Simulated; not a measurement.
# Ir4Tm2, PBE: a self-consistent calculation at fixed positions

Program: an electronic-structure code (development build), plane waves with its own PAW datasets. The cell is a known structure type with other elements put in, then strained and with its atoms displaced. It was generated, and needn't be a real material.

## Input

Lengths are in Å, energies in eV and positions fractional. Keys for the starting density, mixing and convergence are left out.

```yaml
crystal:
  lattice:
    - [0.115519, 3.902256, 3.819663]
    - [3.818837, 0.131507, 3.803675]
    - [3.869809, 3.93724, 0.080535]
  atoms:
    - { symbol: Ir, position: [0.627728, 0.61071, 0.63594] }
    - { symbol: Ir, position: [0.168026, 0.589137, 0.628742] }
    - { symbol: Ir, position: [0.622393, 0.532963, 0.187233] }
    - { symbol: Ir, position: [0.642405, 0.106496, 0.594668] }
    - { symbol: Tm, position: [0.065136, 0.990413, 0.984085] }
    - { symbol: Tm, position: [0.302623, 0.187785, 0.210947] }
kpoints:
  mp_grid: { grid: [4, 4, 4], shift: [0.5, 0.5, 0.0] }
magnetization:
  spin_polarized: false
scf:
  occupations: { method: fermi_dirac }
  lower_state_search: "off"
hamiltonian:
  pseudopotentials: { kind: paw }
  xc: pbe
basis:
  ecutwfc: 420
```

## Result

- Free energy: -73565.9610 eV per cell, -12260.9935 eV per atom (its zero depends on the PAW datasets)
- Energy extrapolated to zero smearing: -73565.5482 eV per cell
- Valence electrons: 114
- k-points at the start of the run: 32
- Spin: not polarised

Electrons near each atom are the smooth valence density's integral over a sphere (radii in Å: Ir 1.40, Tm 1.40). The spheres may overlap, only waves up to 11 Å⁻¹ are summed, and the values aren't ionic charges.

| Atom | Electrons |
|---|---|
| Ir 1 | 16.02 |
| Ir 2 | 16.22 |
| Ir 3 | 16.42 |
| Ir 4 | 16.41 |
| Tm 5 | 21.00 |
| Tm 6 | 20.98 |

Long-wave Fourier components of the smooth valence density, as its integral over the cell times exp(-iG·r), in electrons:

| h k l | d, Å | Re | Im |
|---|---|---|---|
| 1 1 1 | 4.517 | -2.61 | -7.99 |
| 0 0 1 | 4.391 | -0.16 | -1.70 |
| 1 0 0 | 4.339 | -9.02 | -7.97 |
| 0 1 0 | 4.316 | 2.28 | -6.29 |
| 1 0 1 | 3.850 | 7.14 | -5.24 |
| 0 1 1 | 3.784 | 0.04 | -8.29 |
| 1 1 0 | 3.770 | 7.00 | -5.07 |
| 1 1 2 | 2.759 | 26.9 | 10.6 |
| 2 1 1 | 2.728 | 26.7 | -3.58 |
| 1 2 1 | 2.693 | 23.4 | 10.7 |
| 0 1 -1 | 2.661 | 32.3 | -1.57 |
| 1 0 -1 | 2.649 | 25.4 | -18.5 |
| 1 -1 0 | 2.642 | 23.6 | -15.6 |
| 2 1 2 | 2.362 | 20.0 | -35.3 |

This state isn't known to be the ground state.
